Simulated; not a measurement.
# In2Cr4O8, a composed functional: a self-consistent calculation at fixed positions

Program: an electronic-structure code (development build), plane waves with its own PAW datasets. The cell is a known structure type with other elements put in, at an estimated volume. It was generated, and needn't be a real material.

## Input

Lengths are in Å, energies in eV and positions fractional. Keys for the starting density, mixing and convergence are left out.

```yaml
crystal:
  lattice:
    - [0.0, 4.46322, 4.46322]
    - [4.46322, 0.0, 4.46322]
    - [4.46322, 4.46322, 0.0]
  atoms:
    - { symbol: In, position: [0.0, 0.0, 0.0] }
    - { symbol: In, position: [0.25, 0.25, 0.25] }
    - { symbol: Cr, position: [0.625, 0.625, 0.625] }
    - { symbol: Cr, position: [0.125, 0.625, 0.625] }
    - { symbol: Cr, position: [0.625, 0.625, 0.125] }
    - { symbol: Cr, position: [0.625, 0.125, 0.625] }
    - { symbol: O, position: [0.389, 0.389, 0.389] }
    - { symbol: O, position: [0.417, 0.861, 0.861] }
    - { symbol: O, position: [0.389, 0.389, 0.833] }
    - { symbol: O, position: [0.861, 0.417, 0.861] }
    - { symbol: O, position: [0.833, 0.389, 0.389] }
    - { symbol: O, position: [0.861, 0.861, 0.861] }
    - { symbol: O, position: [0.389, 0.833, 0.389] }
    - { symbol: O, position: [0.861, 0.861, 0.417] }
kpoints:
  mp_grid: { grid: [4, 4, 4], shift: [0.0, 0.0, 0.0] }
magnetization:
  spin_polarized: false
scf:
  occupations: { method: fermi_dirac }
  lower_state_search: "off"
hamiltonian:
  pseudopotentials: { kind: paw }
  xc: { exchange: r2scan, correlation: pbe }
basis:
  ecutwfc: 500
```

## Result

- Free energy: -29298.9388 eV per cell, -2092.7813 eV per atom (its zero depends on the PAW datasets)
- Energy extrapolated to zero smearing: -29298.6193 eV per cell
- Valence electrons: 130
- k-points at the start of the run: 8
- Spin: not polarised

Electrons near each atom are the smooth valence density's integral over a sphere (radii in Å: In 1.40, Cr 1.40, O 0.95). The spheres may overlap, only waves up to 11 Å⁻¹ are summed, and the values aren't ionic charges.

| Atom | Electrons |
|---|---|
| In 1 | 11.44 |
| In 2 | 11.44 |
| Cr 3 | 13.36 |
| Cr 4 | 13.36 |
| Cr 5 | 13.36 |
| Cr 6 | 13.36 |
| O 7 | 5.69 |
| O 8 | 5.69 |
| O 9 | 5.69 |
| O 10 | 5.69 |
| O 11 | 5.69 |
| O 12 | 5.69 |
| O 13 | 5.69 |
| O 14 | 5.69 |

Long-wave Fourier components of the smooth valence density, as its integral over the cell times exp(-iG·r), in electrons:

| h k l | d, Å | Re | Im |
|---|---|---|---|
| 0 0 1 | 5.154 | -10.5 | 10.5 |
| 0 1 0 | 5.154 | -10.5 | 10.5 |
| 1 0 0 | 5.154 | -10.5 | 10.5 |
| 1 1 1 | 5.154 | -10.5 | -10.5 |
| 0 1 -1 | 3.156 | 16.7 | 0.00 |
| 1 0 -1 | 3.156 | 16.7 | 0.00 |
| 1 1 2 | 3.156 | 16.7 | 0.00 |
| 1 -1 0 | 3.156 | 16.7 | 0.00 |
| 1 2 1 | 3.156 | 16.7 | 0.00 |
| 2 1 1 | 3.156 | 16.7 | 0.00 |
| 0 1 2 | 2.691 | 18.0 | 18.0 |
| 0 2 1 | 2.691 | 18.0 | 18.0 |
| 1 0 2 | 2.691 | 18.0 | 18.0 |
| 1 1 -1 | 2.691 | 18.0 | -18.0 |

This state isn't known to be the ground state.
